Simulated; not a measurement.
# Mn2Na2Sb2, a composed functional: a self-consistent calculation at fixed positions

Program: an electronic-structure code (development build), plane waves with its own PAW datasets. The cell is a known structure type with other elements put in, at an estimated volume. It was generated, and needn't be a real material.

## Input

Lengths are in Å, energies in eV and positions fractional. Keys for the starting density, mixing and convergence are left out.

```yaml
crystal:
  lattice:
    - [4.46208912, 0.0, 0.0]
    - [0.0, 4.46208912, 0.0]
    - [0.0, 0.0, 7.52726405]
  atoms:
    - { symbol: Mn, position: [0.75, 0.25, 0.5] }
    - { symbol: Mn, position: [0.25, 0.75, 0.5] }
    - { symbol: Na, position: [0.25, 0.25, 0.153] }
    - { symbol: Na, position: [0.75, 0.75, 0.847] }
    - { symbol: Sb, position: [0.25, 0.25, 0.721] }
    - { symbol: Sb, position: [0.75, 0.75, 0.279] }
kpoints:
  mp_grid: { grid: [4, 4, 3], shift: [0.5, 0.5, 0.0] }
magnetization:
  spin_polarized: false
scf:
  occupations: { method: fermi_dirac }
  lower_state_search: "off"
hamiltonian:
  pseudopotentials: { kind: paw }
  xc: { exchange: r2scan, correlation: pbesol }
basis:
  ecutwfc: 500
```

## Result

- Free energy: -23811.1997 eV per cell, -3968.5333 eV per atom (its zero depends on the PAW datasets)
- Energy extrapolated to zero smearing: -23811.0772 eV per cell
- Valence electrons: 78
- k-points at the start of the run: 6
- Spin: not polarised

Electrons near each atom are the smooth valence density's integral over a sphere (radii in Å: Mn 1.40, Na 1.40, Sb 1.40). The spheres may overlap, only waves up to 11 Å⁻¹ are summed, and the values aren't ionic charges.

| Atom | Electrons |
|---|---|
| Mn 1 | 14.13 |
| Mn 2 | 14.13 |
| Na 3 | 8.23 |
| Na 4 | 8.23 |
| Sb 5 | 13.17 |
| Sb 6 | 13.17 |

Long-wave Fourier components of the smooth valence density, as its integral over the cell times exp(-iG·r), in electrons:

| h k l | d, Å | Re | Im |
|---|---|---|---|
| 0 0 1 | 7.527 | -23.5 | 0.00 |
| 0 1 1 | 3.838 | 9.05 | 0.00 |
| 0 1 -1 | 3.838 | -9.05 | 0.00 |
| 1 0 1 | 3.838 | 9.05 | 0.00 |
| 1 0 -1 | 3.838 | -9.05 | 0.00 |
| 0 0 2 | 3.764 | -1.30 | 0.00 |
| 1 1 0 | 3.155 | -10.8 | 0.00 |
| 1 -1 0 | 3.155 | 10.8 | 0.00 |
| 1 1 1 | 2.910 | -24.8 | 0.00 |
| 1 1 -1 | 2.910 | -24.8 | 0.00 |
| 1 -1 1 | 2.910 | 24.8 | 0.00 |
| 1 -1 -1 | 2.910 | 24.8 | 0.00 |
| 0 1 2 | 2.877 | -18.3 | 0.00 |
| 0 1 -2 | 2.877 | 18.3 | 0.00 |

This state isn't known to be the ground state.
